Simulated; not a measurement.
# Li2Br6, PBE: a self-consistent calculation at fixed positions

Program: an electronic-structure code (development build), plane waves with its own PAW datasets. The cell is a known structure type with other elements put in, then strained and with its atoms displaced. It was generated, and needn't be a real material.

## Input

Lengths are in Å, energies in eV and positions fractional. Keys for the starting density, mixing and convergence are left out.

```yaml
crystal:
  lattice:
    - [3.812193, 6.434304, -0.11633]
    - [-3.836976, 6.448612, -0.076075]
    - [-0.02251, -0.062116, 4.31264]
  atoms:
    - { symbol: Li, position: [0.670354, 0.656061, 0.259511] }
    - { symbol: Li, position: [0.34231, 0.340849, 0.747796] }
    - { symbol: Br, position: [0.307567, 0.086512, 0.287449] }
    - { symbol: Br, position: [0.926212, 0.406789, 0.724482] }
    - { symbol: Br, position: [0.62765, 0.315246, 0.244097] }
    - { symbol: Br, position: [0.709408, 0.906212, 0.751145] }
    - { symbol: Br, position: [0.089511, 0.609563, 0.250827] }
    - { symbol: Br, position: [0.385439, 0.68348, 0.742768] }
kpoints:
  mp_grid: { grid: [3, 3, 4], shift: [0.5, 0.0, 0.0] }
magnetization:
  spin_polarized: false
scf:
  occupations: { method: fermi_dirac }
  lower_state_search: "off"
hamiltonian:
  pseudopotentials: { kind: paw }
  xc: pbe
basis:
  ecutwfc: 420
```

## Result

- Free energy: -17111.3102 eV per cell, -2138.9138 eV per atom (its zero depends on the PAW datasets)
- Energy extrapolated to zero smearing: -17111.0964 eV per cell
- Valence electrons: 48
- k-points at the start of the run: 19
- Spin: not polarised

Electrons near each atom are the smooth valence density's integral over a sphere (radii in Å: Li 1.40, Br 1.40). The spheres may overlap, only waves up to 11 Å⁻¹ are summed, and the values aren't ionic charges.

| Atom | Electrons |
|---|---|
| Li 1 | 2.43 |
| Li 2 | 2.42 |
| Br 3 | 5.88 |
| Br 4 | 5.87 |
| Br 5 | 5.89 |
| Br 6 | 5.87 |
| Br 7 | 5.86 |
| Br 8 | 5.88 |

Long-wave Fourier components of the smooth valence density, as its integral over the cell times exp(-iG·r), in electrons:

| h k l | d, Å | Re | Im |
|---|---|---|---|
| 0 1 0 | 6.588 | -6.86 | 0.64 |
| 1 0 0 | 6.565 | -4.39 | 0.14 |
| 1 1 0 | 6.439 | -5.00 | 0.41 |
| 0 0 1 | 4.311 | -1.97 | 0.05 |
| 1 -1 0 | 3.824 | -4.54 | -0.26 |
| 1 2 0 | 3.750 | -5.65 | 0.23 |
| 2 1 0 | 3.737 | -5.56 | 0.45 |
| 1 0 -1 | 3.644 | 2.08 | 0.57 |
| 1 1 -1 | 3.632 | -0.40 | 1.86 |
| 0 1 -1 | 3.617 | 3.11 | 0.61 |
| 0 1 1 | 3.598 | -3.28 | 0.23 |
| 1 0 1 | 3.564 | -2.26 | 0.83 |
| 1 1 1 | 3.535 | 2.35 | 0.63 |
| 0 2 0 | 3.294 | -1.11 | -0.11 |

This state isn't known to be the ground state.
